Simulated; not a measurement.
# SnLiMgPd, PBE: a self-consistent calculation at fixed positions

Program: an electronic-structure code (development build), plane waves with its own PAW datasets. The cell is a slab in vacuum. It was generated, and needn't be a real material.

## Input

Lengths are in Å, energies in eV and positions fractional. Keys for the starting density, mixing and convergence are left out.

```yaml
crystal:
  lattice:
    - [4.612719, 0.0, 0.0]
    - [-2.294893, 3.896041, 0.0]
    - [0.0, 0.0, 12.524668]
  atoms:
    - { symbol: Sn, position: [0.116752, 0.851274, 0.110935] }
    - { symbol: Li, position: [0.769173, 0.185653, 0.035298] }
    - { symbol: Mg, position: [0.768253, 0.160231, 0.25066] }
    - { symbol: Pd, position: [0.446611, 0.49842, 0.176055] }
kpoints:
  mp_grid: { grid: [5, 5, 1], shift: [0.5, 0.5, 0.0] }
magnetization:
  spin_polarized: true
scf:
  occupations: { method: fermi_dirac }
hamiltonian:
  pseudopotentials: { kind: paw }
  xc: pbe
basis:
  ecutwfc: 420
```

## Result

- Free energy: -15126.1753 eV per cell, -3781.5438 eV per atom (its zero depends on the PAW datasets)
- Energy extrapolated to zero smearing: -15126.1497 eV per cell
- Valence electrons: 45
- k-points at the start of the run: 13
- Spin: collinear, with every site's spin moment under 0.01 μB

Electrons near each atom are the smooth valence density's integral over a sphere (radii in Å: Sn 1.40, Li 1.40, Mg 1.40, Pd 1.40). The spheres may overlap, only waves up to 11 Å⁻¹ are summed, and the values aren't ionic charges.

| Atom | Electrons |
|---|---|
| Sn 1 | 12.31 |
| Li 2 | 2.59 |
| Mg 3 | 8.85 |
| Pd 4 | 17.29 |

Long-wave Fourier components of the smooth valence density, as its integral over the cell times exp(-iG·r), in electrons:

| h k l | d, Å | Re | Im |
|---|---|---|---|
| 0 0 1 | 12.525 | 21.0 | -34.7 |
| 0 0 2 | 6.262 | -14.3 | -26.1 |
| 0 0 3 | 4.175 | -17.4 | 0.27 |
| 1 0 0 | 3.974 | -4.64 | -1.55 |
| 1 -1 0 | 3.964 | 4.43 | 0.41 |
| 0 1 0 | 3.896 | -3.04 | -0.57 |
| 1 0 1 | 3.788 | -0.04 | 0.92 |
| 1 0 -1 | 3.788 | 0.06 | -11.0 |
| 1 -1 1 | 3.779 | 6.08 | -8.97 |
| 1 -1 -1 | 3.779 | 0.57 | 0.05 |
| 0 1 1 | 3.720 | -2.96 | 8.17 |
| 0 1 -1 | 3.720 | 1.17 | -0.08 |
| 1 0 2 | 3.356 | -0.56 | -1.29 |
| 1 0 -2 | 3.356 | 15.9 | -7.16 |

This state isn't known to be the ground state.
